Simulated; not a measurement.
# Nb2S2C, HSE06: a self-consistent calculation at fixed positions

Program: an electronic-structure code (development build), plane waves with its own PAW datasets. The cell matches entry 1532143 of the Crystallography Open Database, at 0.998 times its volume per atom.

## Input

Lengths are in Å, energies in eV and positions fractional. Keys for the starting density, mixing and convergence are left out.

```yaml
crystal:
  lattice:
    - [1.636105, 2.833811, 0.0]
    - [-1.636105, 2.833811, 0.0]
    - [0.0, -1.889207, 8.483692]
  atoms:
    - { symbol: Nb, position: [0.374, 0.374, 0.122], spin: -1.0 }
    - { symbol: Nb, position: [0.626, 0.626, 0.878], spin: 1.0 }
    - { symbol: S, position: [0.23, 0.23, 0.69] }
    - { symbol: S, position: [0.77, 0.77, 0.31] }
    - { symbol: C, position: [0.0, 0.0, 0.0] }
kpoints:
  mp_grid: { grid: [4, 4, 1], shift: [0, 0, 0] }
magnetization:
  spin_polarized: true
scf:
  occupations: { method: cold, width: 0.0435 }
hamiltonian:
  pseudopotentials: { kind: paw }
  xc: hse06
basis:
  ecutwfc: 420
```

## Result

The hybrid ran on the mesh above. Its free energy and density were then corrected to a 6×6×2 mesh, by adding the change that a PBE run showed between the two meshes.

- Free energy: -11168.9945 eV per cell, -2233.7989 eV per atom (its zero depends on the PAW datasets)
- Valence electrons: 42
- k-points at the start of the run: 7
- Spin: collinear
- Total spin moment of the cell: about 0.1 μB

Electrons near each atom are the smooth valence density's integral over a sphere (radii in Å: Nb 1.40, S 1.32, C 1.06). The spheres may overlap, only waves up to 11 Å⁻¹ are summed, and the values aren't ionic charges. The spin moments are the program's own, from other spheres that don't overlap.

| Atom | Electrons | Spin moment, μB |
|---|---|---|
| Nb 1 | 11.84 | 0.00 |
| Nb 2 | 11.84 | 0.00 |
| S 3 | 5.44 | 0.04 |
| S 4 | 5.44 | 0.04 |
| C 5 | 4.23 | 0.02 |

Long-wave Fourier components of the smooth valence density, as its integral over the cell times exp(-iG·r), in electrons:

| h k l | d, Å | Re | Im |
|---|---|---|---|
| 0 0 1 | 8.484 | 16.7 | 0.00 |
| 0 0 2 | 4.242 | -1.94 | 0.00 |
| 0 0 3 | 2.828 | -1.89 | 0.00 |
| 1 0 0 | 2.816 | -5.98 | 0.00 |
| 0 1 0 | 2.816 | -5.98 | 0.00 |
| 1 1 -1 | 2.816 | -5.98 | 0.00 |
| 1 0 -1 | 2.766 | -2.33 | 0.00 |
| 1 1 0 | 2.766 | -2.34 | 0.00 |
| 0 1 -1 | 2.766 | -2.33 | 0.00 |
| 1 0 1 | 2.589 | -5.76 | 0.00 |
| 0 1 1 | 2.589 | -5.76 | 0.00 |
| 1 1 -2 | 2.589 | -5.74 | 0.00 |
| 1 0 -2 | 2.476 | 11.1 | 0.00 |
| 0 1 -2 | 2.476 | 11.1 | 0.00 |

This state isn't known to be the ground state.
